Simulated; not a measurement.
# MgS, r2SCAN: a self-consistent calculation at fixed positions

Program: an electronic-structure code (development build), plane waves with its own PAW datasets. The cell matches entry 9008672 of the Crystallography Open Database, at 0.983 times its volume per atom.

## Input

Lengths are in Å, energies in eV and positions fractional. Keys for the starting density, mixing and convergence are left out.

```yaml
crystal:
  lattice:
    - [0.0, 2.58720503, 2.58720503]
    - [2.58720503, 0.0, 2.58720503]
    - [2.58720503, 2.58720503, 0.0]
  atoms:
    - { symbol: Mg, position: [0.0, 0.0, 0.0] }
    - { symbol: S, position: [0.5, 0.5, 0.5] }
kpoints:
  mp_grid: { grid: [6, 6, 6], shift: [0.0, 0.0, 0.0] }
magnetization:
  spin_polarized: false
scf:
  occupations: { method: fermi_dirac }
  lower_state_search: "off"
hamiltonian:
  pseudopotentials: { kind: paw }
  xc: r2scan
basis:
  ecutwfc: 500
```

## Result

- Free energy: -2835.5714 eV per cell, -1417.7857 eV per atom (its zero depends on the PAW datasets)
- Energy extrapolated to zero smearing: -2835.5714 eV per cell
- Valence electrons: 16
- k-points at the start of the run: 16
- Spin: not polarised

Electrons near each atom are the smooth valence density's integral over a sphere (radii in Å: Mg 1.40, S 1.32). The spheres may overlap, only waves up to 11 Å⁻¹ are summed, and the values aren't ionic charges.

| Atom | Electrons |
|---|---|
| Mg 1 | 8.96 |
| S 2 | 5.53 |

Long-wave Fourier components of the smooth valence density, as its integral over the cell times exp(-iG·r), in electrons:

| h k l | d, Å | Re | Im |
|---|---|---|---|
| 0 1 0 | 2.987 | 4.34 | 0.00 |
| 1 0 0 | 2.987 | 4.34 | 0.00 |
| 1 1 1 | 2.987 | 4.34 | 0.00 |
| 0 0 1 | 2.987 | 4.34 | 0.00 |
| 0 1 1 | 2.587 | 8.58 | 0.00 |
| 1 0 1 | 2.587 | 8.58 | 0.00 |
| 1 1 0 | 2.587 | 8.58 | 0.00 |
| 1 -1 0 | 1.829 | 5.87 | 0.00 |
| 0 1 -1 | 1.829 | 5.87 | 0.00 |
| 1 0 -1 | 1.829 | 5.87 | 0.00 |
| 1 2 1 | 1.829 | 5.87 | 0.00 |
| 2 1 1 | 1.829 | 5.87 | 0.00 |
| 1 1 2 | 1.829 | 5.87 | 0.00 |
| 0 2 1 | 1.560 | 4.79 | 0.00 |

This state isn't known to be the ground state.
